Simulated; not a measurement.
# Pd5I2Y, PBE0: a self-consistent calculation at fixed positions

Program: an electronic-structure code (development build), plane waves with its own PAW datasets. The cell is a known structure type with other elements put in, at an estimated volume. It was generated, and needn't be a real material.

## Input

Lengths are in Å, energies in eV and positions fractional. Keys for the starting density, mixing and convergence are left out.

```yaml
crystal:
  lattice:
    - [0.0, 4.125441, 0.0]
    - [4.125441, 0.0, 0.0]
    - [2.06272, 2.06272, -9.956749]
  atoms:
    - { symbol: Pd, position: [0.0, 0.0, 0.0] }
    - { symbol: I, position: [0.18277, 0.18277, 0.63446] }
    - { symbol: I, position: [0.81723, 0.81723, 0.36554] }
    - { symbol: Pd, position: [0.58894, 0.08894, 0.82212] }
    - { symbol: Pd, position: [0.08894, 0.58894, 0.82212] }
    - { symbol: Pd, position: [0.41106, 0.91106, 0.17788] }
    - { symbol: Pd, position: [0.91106, 0.41106, 0.17788] }
    - { symbol: "Y", position: [0.5, 0.5, 0.0] }
kpoints:
  mp_grid: { grid: [3, 3, 1], shift: [0, 0, 0] }
magnetization:
  spin_polarized: false
scf:
  occupations: { method: fermi_dirac }
hamiltonian:
  pseudopotentials: { kind: paw }
  xc: pbe0
basis:
  ecutwfc: 420
```

## Result

The hybrid ran on the mesh above. Its free energy and density were then corrected to a 5×5×2 mesh, by adding the change that a PBE run showed between the two meshes.

- Free energy: -53762.5115 eV per cell, -6720.3139 eV per atom (its zero depends on the PAW datasets)
- Valence electrons: 135
- k-points at the start of the run: 4
- Spin: not polarised

Electrons near each atom are the smooth valence density's integral over a sphere (radii in Å: Pd 1.40, I 1.40, Y 1.40). The spheres may overlap, only waves up to 11 Å⁻¹ are summed, and the values aren't ionic charges.

| Atom | Electrons |
|---|---|
| Pd 1 | 17.54 |
| I 2 | 15.09 |
| I 3 | 15.09 |
| Pd 4 | 17.44 |
| Pd 5 | 17.44 |
| Pd 6 | 17.44 |
| Pd 7 | 17.44 |
| Y 8 | 9.23 |

Long-wave Fourier components of the smooth valence density, as its integral over the cell times exp(-iG·r), in electrons:

| h k l | d, Å | Re | Im |
|---|---|---|---|
| 0 0 1 | 9.957 | 36.2 | 0.00 |
| 0 0 2 | 4.978 | -17.4 | 0.00 |
| 0 1 0 | 4.040 | 17.2 | 0.00 |
| 1 0 0 | 4.040 | 17.2 | 0.00 |
| 0 1 1 | 4.040 | 17.2 | 0.00 |
| 1 0 1 | 4.040 | 17.2 | 0.00 |
| 0 1 2 | 3.504 | -14.8 | 0.00 |
| 0 1 -1 | 3.504 | -14.8 | 0.00 |
| 1 0 2 | 3.504 | -14.8 | 0.00 |
| 1 0 -1 | 3.504 | -14.8 | 0.00 |
| 0 0 3 | 3.319 | -12.8 | 0.00 |
| 1 1 1 | 2.917 | -9.62 | 0.00 |
| 1 -1 0 | 2.917 | -9.64 | 0.00 |
| 0 1 3 | 2.865 | 22.9 | 0.00 |

This state isn't known to be the ground state.
